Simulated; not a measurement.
# Te6Pt4Ti2, r2SCAN: a self-consistent calculation at fixed positions

Program: an electronic-structure code (development build), plane waves with its own PAW datasets. The cell is a known structure type with other elements put in, then strained and with its atoms displaced. It was generated, and needn't be a real material.

## Input

Lengths are in Å, energies in eV and positions fractional. Keys for the starting density, mixing and convergence are left out.

```yaml
crystal:
  lattice:
    - [0.04263, 4.048485, -0.006045]
    - [10.641803, -1.918305, -0.126487]
    - [0.878686, 0.018531, -7.077544]
  atoms:
    - { symbol: Te, position: [0.381912, 0.832115, 0.876657] }
    - { symbol: Te, position: [0.566667, 0.142456, 0.131897] }
    - { symbol: Te, position: [0.063075, 0.161142, 0.667348] }
    - { symbol: Te, position: [0.906918, 0.817846, 0.349753] }
    - { symbol: Pt, position: [0.93017, 0.898505, 0.634176] }
    - { symbol: Pt, position: [0.034099, 0.07976, 0.343407] }
    - { symbol: Pt, position: [0.326541, 0.579405, 0.954127] }
    - { symbol: Pt, position: [0.712141, 0.415414, 0.08361] }
    - { symbol: Ti, position: [0.345844, 0.720591, 0.568744] }
    - { symbol: Ti, position: [0.613283, 0.285035, 0.453906] }
    - { symbol: Te, position: [0.201776, 0.487485, 0.30753] }
    - { symbol: Te, position: [0.754931, 0.507075, 0.70548] }
kpoints:
  mp_grid: { grid: [5, 2, 3], shift: [0.0, 0.5, 0.0] }
magnetization:
  spin_polarized: false
scf:
  occupations: { method: fermi_dirac, width: 0.0197 }
  lower_state_search: "off"
hamiltonian:
  pseudopotentials: { kind: paw }
  xc: r2scan
basis:
  ecutwfc: 500
```

## Result

- Free energy: -97128.7871 eV per cell, -8094.0656 eV per atom (its zero depends on the PAW datasets)
- Energy extrapolated to zero smearing: -97128.7804 eV per cell
- Valence electrons: 192
- k-points at the start of the run: 15
- Spin: not polarised

Electrons near each atom are the smooth valence density's integral over a sphere (radii in Å: Te 1.40, Pt 1.40, Ti 1.40). The spheres may overlap, only waves up to 11 Å⁻¹ are summed, and the values aren't ionic charges.

| Atom | Electrons |
|---|---|
| Te 1 | 14.18 |
| Te 2 | 14.15 |
| Te 3 | 14.22 |
| Te 4 | 14.46 |
| Pt 5 | 17.34 |
| Pt 6 | 17.19 |
| Pt 7 | 17.06 |
| Pt 8 | 17.02 |
| Ti 9 | 10.83 |
| Ti 10 | 10.64 |
| Te 11 | 14.16 |
| Te 12 | 14.08 |

Long-wave Fourier components of the smooth valence density, as its integral over the cell times exp(-iG·r), in electrons:

| h k l | d, Å | Re | Im |
|---|---|---|---|
| 0 1 0 | 10.564 | -4.59 | 3.37 |
| 0 0 1 | 7.066 | -14.6 | -2.84 |
| 0 1 1 | 6.279 | -49.6 | -0.95 |
| 0 1 -1 | 5.538 | -0.85 | -1.74 |
| 0 2 0 | 5.282 | 11.9 | 0.30 |
| 0 2 1 | 4.535 | 11.5 | -10.8 |
| 1 0 0 | 3.990 | 9.33 | 1.80 |
| 0 2 -1 | 3.981 | 18.9 | 1.11 |
| 1 -1 0 | 3.961 | 7.14 | -1.24 |
| 1 1 0 | 3.540 | 43.0 | 1.46 |
| 0 0 2 | 3.533 | -4.02 | -4.31 |
| 0 3 0 | 3.521 | -56.3 | -11.4 |
| 1 0 1 | 3.517 | -31.3 | -5.80 |
| 0 1 2 | 3.496 | -28.8 | 4.78 |

This state isn't known to be the ground state.
